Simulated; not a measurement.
# PaNa3F8, a composed functional: a self-consistent calculation at fixed positions

Program: an electronic-structure code (development build), plane waves with its own PAW datasets. The cell is disordered. It was generated, and needn't be a real material.

## Input

Lengths are in Å, energies in eV and positions fractional. Keys for the starting density, mixing and convergence are left out.

```yaml
crystal:
  lattice:
    - [5.185316, -0.759677, 0.580138]
    - [0.006284, 6.006161, 0.261852]
    - [1.62009, -0.169263, 5.478]
  atoms:
    - { symbol: Pa, position: [0.862407, 0.72964, 0.320791] }
    - { symbol: Na, position: [0.929564, 0.202722, 0.007212] }
    - { symbol: Na, position: [0.253536, 0.890202, 0.617759] }
    - { symbol: Na, position: [0.752009, 0.219662, 0.574494] }
    - { symbol: F, position: [0.178133, 0.433383, 0.625201] }
    - { symbol: F, position: [0.78693, 0.778206, 0.90381] }
    - { symbol: F, position: [0.157437, 0.575136, 0.897837] }
    - { symbol: F, position: [0.198568, 0.120482, 0.237234] }
    - { symbol: F, position: [0.470794, 0.205781, 0.318347] }
    - { symbol: F, position: [0.427228, 0.473696, 0.31636] }
    - { symbol: F, position: [0.677043, 0.505588, 0.023255] }
    - { symbol: F, position: [0.89618, 0.56064, 0.724727] }
kpoints:
  mp_grid: { grid: [4, 3, 4], shift: [0.5, 0.5, 0.0] }
magnetization:
  spin_polarized: false
scf:
  occupations: { method: fermi_dirac, width: 0.0584 }
  lower_state_search: "off"
hamiltonian:
  pseudopotentials: { kind: paw }
  xc: { exchange: r2scan, correlation: pbe }
basis:
  ecutwfc: 500
```

## Result

- Free energy: -24581.8309 eV per cell, -2048.4859 eV per atom (its zero depends on the PAW datasets)
- Energy extrapolated to zero smearing: -24581.7840 eV per cell
- Valence electrons: 96
- k-points at the start of the run: 24
- Spin: not polarised

Electrons near each atom are the smooth valence density's integral over a sphere (radii in Å: Pa 1.40, Na 1.40, F 0.96). The spheres may overlap, only waves up to 11 Å⁻¹ are summed, and the values aren't ionic charges.

| Atom | Electrons |
|---|---|
| Pa 1 | 9.52 |
| Na 2 | 8.36 |
| Na 3 | 8.34 |
| Na 4 | 8.28 |
| F 5 | 6.76 |
| F 6 | 6.80 |
| F 7 | 6.76 |
| F 8 | 6.72 |
| F 9 | 6.81 |
| F 10 | 6.70 |
| F 11 | 6.78 |
| F 12 | 6.84 |

Long-wave Fourier components of the smooth valence density, as its integral over the cell times exp(-iG·r), in electrons:

| h k l | d, Å | Re | Im |
|---|---|---|---|
| 0 1 0 | 5.939 | -14.5 | -3.61 |
| 0 0 1 | 5.252 | -2.06 | -0.20 |
| 1 0 0 | 4.800 | 12.2 | 4.18 |
| 1 0 1 | 4.546 | 6.72 | 24.5 |
| 0 1 1 | 4.084 | -15.9 | -2.47 |
| 1 -1 0 | 4.053 | 2.64 | -10.8 |
| 0 1 -1 | 3.800 | 4.84 | 11.3 |
| 1 -1 1 | 3.766 | 0.05 | -16.4 |
| 1 1 0 | 3.478 | -3.22 | 2.34 |
| 1 1 1 | 3.471 | -0.26 | -10.2 |
| 1 0 -1 | 3.003 | 10.5 | -3.86 |
| 0 2 0 | 2.969 | -3.16 | -9.99 |
| 1 -1 -1 | 2.843 | 16.1 | 26.0 |
| 1 0 2 | 2.818 | -0.95 | 8.09 |

This state isn't known to be the ground state.
